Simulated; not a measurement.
# Ru5Ce, PBE: a self-consistent calculation at fixed positions

Program: an electronic-structure code (development build), plane waves with its own PAW datasets. The cell is a known structure type with other elements put in, then strained and with its atoms displaced. It was generated, and needn't be a real material.

## Input

Lengths are in Å, energies in eV and positions fractional. Keys for the starting density, mixing and convergence are left out.

```yaml
crystal:
  lattice:
    - [5.359906, 0.039324, -0.108025]
    - [-2.645897, 4.45497, 0.050531]
    - [-0.088515, -0.003294, 4.502274]
  atoms:
    - { symbol: Ru, position: [0.333493, 0.662092, 0.990386] }
    - { symbol: Ru, position: [0.652908, 0.339436, 0.998548] }
    - { symbol: Ce, position: [0.001469, 0.014185, 0.003305] }
    - { symbol: Ru, position: [0.50775, 0.988095, 0.50073] }
    - { symbol: Ru, position: [0.50535, 0.503479, 0.492897] }
    - { symbol: Ru, position: [0.987975, 0.496548, 0.486473] }
kpoints:
  mp_grid: { grid: [4, 4, 4], shift: [0.5, 0.0, 0.0] }
magnetization:
  spin_polarized: false
scf:
  occupations: { method: fermi_dirac }
  lower_state_search: "off"
hamiltonian:
  pseudopotentials: { kind: paw }
  xc: pbe
basis:
  ecutwfc: 420
```

## Result

- Free energy: -35968.3420 eV per cell, -5994.7237 eV per atom (its zero depends on the PAW datasets)
- Energy extrapolated to zero smearing: -35968.1515 eV per cell
- Valence electrons: 92
- k-points at the start of the run: 32
- Spin: not polarised

Electrons near each atom are the smooth valence density's integral over a sphere (radii in Å: Ru 1.40, Ce 1.40). The spheres may overlap, only waves up to 11 Å⁻¹ are summed, and the values aren't ionic charges.

| Atom | Electrons |
|---|---|
| Ru 1 | 15.15 |
| Ru 2 | 15.15 |
| Ce 3 | 9.34 |
| Ru 4 | 15.23 |
| Ru 5 | 15.25 |
| Ru 6 | 15.17 |

Long-wave Fourier components of the smooth valence density, as its integral over the cell times exp(-iG·r), in electrons:

| h k l | d, Å | Re | Im |
|---|---|---|---|
| 1 0 0 | 4.626 | -18.7 | 1.35 |
| 1 -1 0 | 4.566 | -15.9 | 0.83 |
| 0 0 1 | 4.500 | -4.97 | -0.86 |
| 0 1 0 | 4.474 | -18.4 | 0.32 |
| 1 0 -1 | 3.283 | 3.93 | -1.22 |
| 1 -1 -1 | 3.260 | 6.97 | -0.54 |
| 0 1 -1 | 3.174 | 4.77 | -2.07 |
| 0 1 1 | 3.171 | 3.83 | -0.30 |
| 1 0 1 | 3.171 | 4.73 | -3.03 |
| 1 -1 1 | 3.153 | 5.64 | -0.68 |
| 2 -1 0 | 2.678 | 11.9 | -0.41 |
| 1 1 0 | 2.623 | 11.7 | -1.25 |
| 1 -2 0 | 2.590 | 11.5 | 3.25 |
| 2 -1 -1 | 2.343 | 24.4 | 1.94 |

This state isn't known to be the ground state.
